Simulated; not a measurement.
# Zn2F3PtB6, r2SCAN: a self-consistent calculation at fixed positions

Program: an electronic-structure code (development build), plane waves with its own PAW datasets. The cell is a stack of two films. It was generated, and needn't be a real material.

## Input

Lengths are in Å, energies in eV and positions fractional. Keys for the starting density, mixing and convergence are left out.

```yaml
crystal:
  lattice:
    - [3.829704, -0.005665, -0.046757]
    - [-0.005665, 3.766723, 0.020495]
    - [-0.100407, 0.044011, 8.321482]
  atoms:
    - { symbol: Zn, position: [0.762072, 0.454882, 0.317265] }
    - { symbol: Zn, position: [0.26208, 0.949007, 0.104795] }
    - { symbol: F, position: [0.265881, 0.456655, 0.101904] }
    - { symbol: F, position: [0.261848, 0.948821, 0.315656] }
    - { symbol: F, position: [0.765531, 0.960073, 0.101195] }
    - { symbol: Pt, position: [0.949703, 0.174934, 0.7619] }
    - { symbol: B, position: [0.447939, 0.667821, 0.869759] }
    - { symbol: B, position: [0.451387, 0.677767, 0.660038] }
    - { symbol: B, position: [0.148958, 0.672698, 0.504679] }
    - { symbol: B, position: [0.751699, 0.673773, 0.506398] }
    - { symbol: B, position: [0.443312, 0.374094, 0.509566] }
    - { symbol: B, position: [0.448245, 0.968626, 0.506822] }
kpoints:
  mp_grid: { grid: [5, 5, 2], shift: [0.5, 0.5, 0.5] }
magnetization:
  spin_polarized: false
scf:
  occupations: { method: fermi_dirac }
  lower_state_search: "off"
hamiltonian:
  pseudopotentials: { kind: paw }
  xc: r2scan
basis:
  ecutwfc: 500
```

## Result

- Free energy: -22544.3816 eV per cell, -1878.6985 eV per atom (its zero depends on the PAW datasets)
- Energy extrapolated to zero smearing: -22544.3039 eV per cell
- Valence electrons: 81
- k-points at the start of the run: 25
- Spin: not polarised

Electrons near each atom are the smooth valence density's integral over a sphere (radii in Å: Zn 1.40, F 0.96, Pt 1.40, B 1.15). The spheres may overlap, only waves up to 11 Å⁻¹ are summed, and the values aren't ionic charges.

| Atom | Electrons |
|---|---|
| Zn 1 | 11.49 |
| Zn 2 | 12.80 |
| F 3 | 6.80 |
| F 4 | 6.87 |
| F 5 | 6.78 |
| Pt 6 | 16.62 |
| B 7 | 2.36 |
| B 8 | 3.51 |
| B 9 | 3.90 |
| B 10 | 4.17 |
| B 11 | 4.00 |
| B 12 | 4.00 |

Long-wave Fourier components of the smooth valence density, as its integral over the cell times exp(-iG·r), in electrons:

| h k l | d, Å | Re | Im |
|---|---|---|---|
| 0 0 1 | 8.319 | 3.24 | -9.94 |
| 0 0 2 | 4.160 | -10.6 | -7.90 |
| 1 0 0 | 3.829 | 6.10 | -3.85 |
| 0 1 0 | 3.767 | 8.57 | -3.97 |
| 1 0 -1 | 3.511 | 7.96 | -16.9 |
| 1 0 1 | 3.447 | -3.24 | 1.70 |
| 0 1 1 | 3.445 | 19.3 | 1.58 |
| 0 1 -1 | 3.418 | 0.14 | -2.27 |
| 1 0 -2 | 2.852 | -0.29 | -9.77 |
| 0 1 2 | 2.807 | 2.90 | 1.92 |
| 1 0 2 | 2.784 | -21.4 | -4.60 |
| 0 1 -2 | 2.777 | -5.83 | 19.8 |
| 0 0 3 | 2.773 | -1.38 | -21.6 |
| 1 -1 0 | 2.689 | -2.40 | 0.48 |

This state isn't known to be the ground state.
